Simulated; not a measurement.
# Mo6Zr2, r2SCAN: a self-consistent calculation at fixed positions

Program: an electronic-structure code (development build), plane waves with its own PAW datasets. The cell is strained, with displaced atoms. It was generated, and needn't be a real material.

## Input

Lengths are in Å, energies in eV and positions fractional. Keys for the starting density, mixing and convergence are left out.

```yaml
crystal:
  lattice:
    - [5.113305, 0.012412, 0.001846]
    - [0.012412, 5.110455, -0.007184]
    - [0.001846, -0.007184, 5.105752]
  atoms:
    - { symbol: Mo, position: [0.239595, 0.997273, 0.504384] }
    - { symbol: Mo, position: [0.49369, 0.748444, 0.005606] }
    - { symbol: Mo, position: [0.730435, 0.980693, 0.513675] }
    - { symbol: Mo, position: [0.500302, 0.249561, 0.003307] }
    - { symbol: Mo, position: [0.996431, 0.50001, 0.760157] }
    - { symbol: Mo, position: [0.00555, 0.483165, 0.234956] }
    - { symbol: Zr, position: [0.019984, 0.992841, 0.002319] }
    - { symbol: Zr, position: [0.518426, 0.507045, 0.516551] }
kpoints:
  mp_grid: { grid: [4, 4, 4], shift: [0.0, 0.0, 0.5] }
magnetization:
  spin_polarized: false
scf:
  occupations: { method: fermi_dirac }
  lower_state_search: "off"
hamiltonian:
  pseudopotentials: { kind: paw }
  xc: r2scan
basis:
  ecutwfc: 500
```

## Result

- Free energy: -38193.2145 eV per cell, -4774.1518 eV per atom (its zero depends on the PAW datasets)
- Energy extrapolated to zero smearing: -38193.1067 eV per cell
- Valence electrons: 108
- k-points at the start of the run: 32
- Spin: not polarised

Electrons near each atom are the smooth valence density's integral over a sphere (radii in Å: Mo 1.40, Zr 1.40). The spheres may overlap, only waves up to 11 Å⁻¹ are summed, and the values aren't ionic charges.

| Atom | Electrons |
|---|---|
| Mo 1 | 12.82 |
| Mo 2 | 12.86 |
| Mo 3 | 12.83 |
| Mo 4 | 12.82 |
| Mo 5 | 12.87 |
| Mo 6 | 12.84 |
| Zr 7 | 10.48 |
| Zr 8 | 10.46 |

Long-wave Fourier components of the smooth valence density, as its integral over the cell times exp(-iG·r), in electrons:

| h k l | d, Å | Re | Im |
|---|---|---|---|
| 1 0 0 | 5.113 | -0.66 | -0.72 |
| 0 1 0 | 5.110 | -0.09 | 1.19 |
| 0 0 1 | 5.106 | 1.87 | 1.50 |
| 1 1 0 | 3.623 | -4.99 | -2.83 |
| 0 1 -1 | 3.617 | -4.37 | -1.47 |
| 1 0 1 | 3.614 | -3.16 | -2.43 |
| 1 0 -1 | 3.612 | -0.81 | -1.63 |
| 0 1 1 | 3.607 | -6.31 | -1.25 |
| 1 -1 0 | 3.606 | -3.77 | -0.65 |
| 1 1 -1 | 2.957 | 1.27 | 0.31 |
| 1 1 1 | 2.953 | -0.36 | 0.95 |
| 1 -1 1 | 2.949 | -0.94 | -0.03 |
| 1 -1 -1 | 2.942 | -2.80 | -0.92 |
| 2 0 0 | 2.557 | 22.3 | -4.38 |

This state isn't known to be the ground state.
